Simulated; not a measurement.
# Er4Cu2, a composed functional: a self-consistent calculation at fixed positions

Program: an electronic-structure code (development build), plane waves with its own PAW datasets. The cell is a known structure type with other elements put in, at an estimated volume. It was generated, and needn't be a real material.

## Input

Lengths are in Å, energies in eV and positions fractional. Keys for the starting density, mixing and convergence are left out.

```yaml
crystal:
  lattice:
    - [0.0, 0.0, 5.551996]
    - [3.495772, -3.495772, 2.775998]
    - [3.495772, 3.495772, -2.775998]
  atoms:
    - { symbol: Er, position: [0.6609, 0.5, 0.8218] }
    - { symbol: Er, position: [0.1609, 0.1782, 0.5] }
    - { symbol: Er, position: [0.3391, 0.5, 0.1782] }
    - { symbol: Er, position: [0.8391, 0.8218, 0.5] }
    - { symbol: Cu, position: [0.25, 0.0, 0.0] }
    - { symbol: Cu, position: [0.75, 0.0, 0.0] }
kpoints:
  mp_grid: { grid: [4, 4, 4], shift: [0.0, 0.5, 0.5] }
magnetization:
  spin_polarized: false
scf:
  occupations: { method: fermi_dirac }
  lower_state_search: "off"
hamiltonian:
  pseudopotentials: { kind: paw }
  xc: { exchange: { b88: 0.88, pbe: 0.12 }, correlation: lyp }
basis:
  ecutwfc: 420
```

## Result

- Free energy: -61686.7718 eV per cell, -10281.1286 eV per atom (its zero depends on the PAW datasets)
- Energy extrapolated to zero smearing: -61685.7635 eV per cell
- Valence electrons: 126
- k-points at the start of the run: 11
- Spin: not polarised

Electrons near each atom are the smooth valence density's integral over a sphere (radii in Å: Er 1.40, Cu 1.40). The spheres may overlap, only waves up to 11 Å⁻¹ are summed, and the values aren't ionic charges.

| Atom | Electrons |
|---|---|
| Er 1 | 20.14 |
| Er 2 | 20.14 |
| Er 3 | 20.14 |
| Er 4 | 20.14 |
| Cu 5 | 18.54 |
| Cu 6 | 18.54 |

Long-wave Fourier components of the smooth valence density, as its integral over the cell times exp(-iG·r), in electrons:

| h k l | d, Å | Re | Im |
|---|---|---|---|
| 0 0 1 | 4.944 | 13.4 | 0.00 |
| 0 1 0 | 4.944 | 13.4 | 0.00 |
| 0 1 1 | 3.496 | 3.37 | 0.00 |
| 0 1 -1 | 3.496 | 3.37 | 0.00 |
| 2 1 -1 | 2.776 | 27.2 | 0.00 |
| 1 0 1 | 2.724 | -41.7 | 0.00 |
| 1 0 -2 | 2.724 | 41.7 | 0.00 |
| 1 1 1 | 2.724 | 41.7 | 0.00 |
| 1 1 -2 | 2.724 | -41.7 | 0.00 |
| 1 2 0 | 2.724 | -41.7 | 0.00 |
| 1 2 -1 | 2.724 | 41.7 | 0.00 |
| 1 -1 0 | 2.724 | 41.7 | 0.00 |
| 1 -1 -1 | 2.724 | -41.7 | 0.00 |
| 0 0 2 | 2.472 | 35.9 | 0.00 |

This state isn't known to be the ground state.
